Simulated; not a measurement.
# EuPd3B, r2SCAN +U: a self-consistent calculation at fixed positions

Program: an electronic-structure code (development build), plane waves with its own PAW datasets. The cell is strained, with displaced atoms. It was generated, and needn't be a real material.

## Input

Lengths are in Å, energies in eV and positions fractional. Keys for the starting density, mixing and convergence are left out.

```yaml
crystal:
  lattice:
    - [4.225041, -0.027384, -0.020125]
    - [-0.027384, 4.211634, 0.011074]
    - [-0.020125, 0.011074, 4.198905]
  atoms:
    - { symbol: Eu, position: [0.991717, 0.010422, 0.998206] }
    - { symbol: Pd, position: [0.987607, 0.505824, 0.493289] }
    - { symbol: Pd, position: [0.5194, 0.003441, 0.501466] }
    - { symbol: Pd, position: [0.512199, 0.501373, 0.986519] }
    - { symbol: B, position: [0.495883, 0.510727, 0.470441] }
kpoints:
  mp_grid: { grid: [4, 4, 4], shift: [0.0, 0.0, 0.0] }
magnetization:
  spin_polarized: true
scf:
  occupations: { method: fermi_dirac, width: 0.0504 }
hamiltonian:
  pseudopotentials: { kind: paw }
  xc: r2scan
  hubbard:
    projectors: all-electron-ortho-atomic
    sites:
      - { species: Eu, l: f, u_eff: 2.54 }
      - { species: Pd, l: d, u_eff: 1.86 }
basis:
  ecutwfc: 500
```

## Result

- Free energy: -29894.0550 eV per cell, -5978.8110 eV per atom (its zero depends on the PAW datasets)
- Energy extrapolated to zero smearing: -29894.0323 eV per cell
- Valence electrons: 74
- k-points at the start of the run: 36
- Spin: collinear
- Total spin moment of the cell: about 7.1 μB

Electrons near each atom are the smooth valence density's integral over a sphere (radii in Å: Eu 1.40, Pd 1.40, B 1.15). The spheres may overlap, only waves up to 11 Å⁻¹ are summed, and the values aren't ionic charges. The spin moments are the program's own, from other spheres that don't overlap.

| Atom | Electrons | Spin moment, μB |
|---|---|---|
| Eu 1 | 15.02 | 6.80 |
| Pd 2 | 17.64 | 0.00 |
| Pd 3 | 17.65 | 0.00 |
| Pd 4 | 17.66 | 0.00 |
| B 5 | 3.25 | -0.01 |

Long-wave Fourier components of the smooth valence density, as its integral over the cell times exp(-iG·r), in electrons:

| h k l | d, Å | Re | Im |
|---|---|---|---|
| 1 0 0 | 4.225 | -3.82 | 4.56 |
| 0 1 0 | 4.211 | -3.93 | -0.34 |
| 0 0 1 | 4.199 | -3.91 | 0.50 |
| 1 -1 0 | 3.002 | -0.57 | 0.32 |
| 1 0 -1 | 2.992 | -0.55 | 0.32 |
| 0 1 1 | 2.981 | -0.60 | -0.82 |
| 0 1 -1 | 2.966 | -0.68 | -0.78 |
| 1 0 1 | 2.964 | -0.69 | -2.10 |
| 1 1 0 | 2.963 | -0.54 | 0.00 |
| 1 -1 -1 | 2.454 | 35.9 | -0.72 |
| 1 -1 1 | 2.430 | 35.5 | 1.36 |
| 1 1 -1 | 2.425 | 35.4 | -2.88 |
| 1 1 1 | 2.418 | 35.4 | -0.81 |
| 2 0 0 | 2.112 | 30.7 | -1.19 |

This state isn't known to be the ground state.
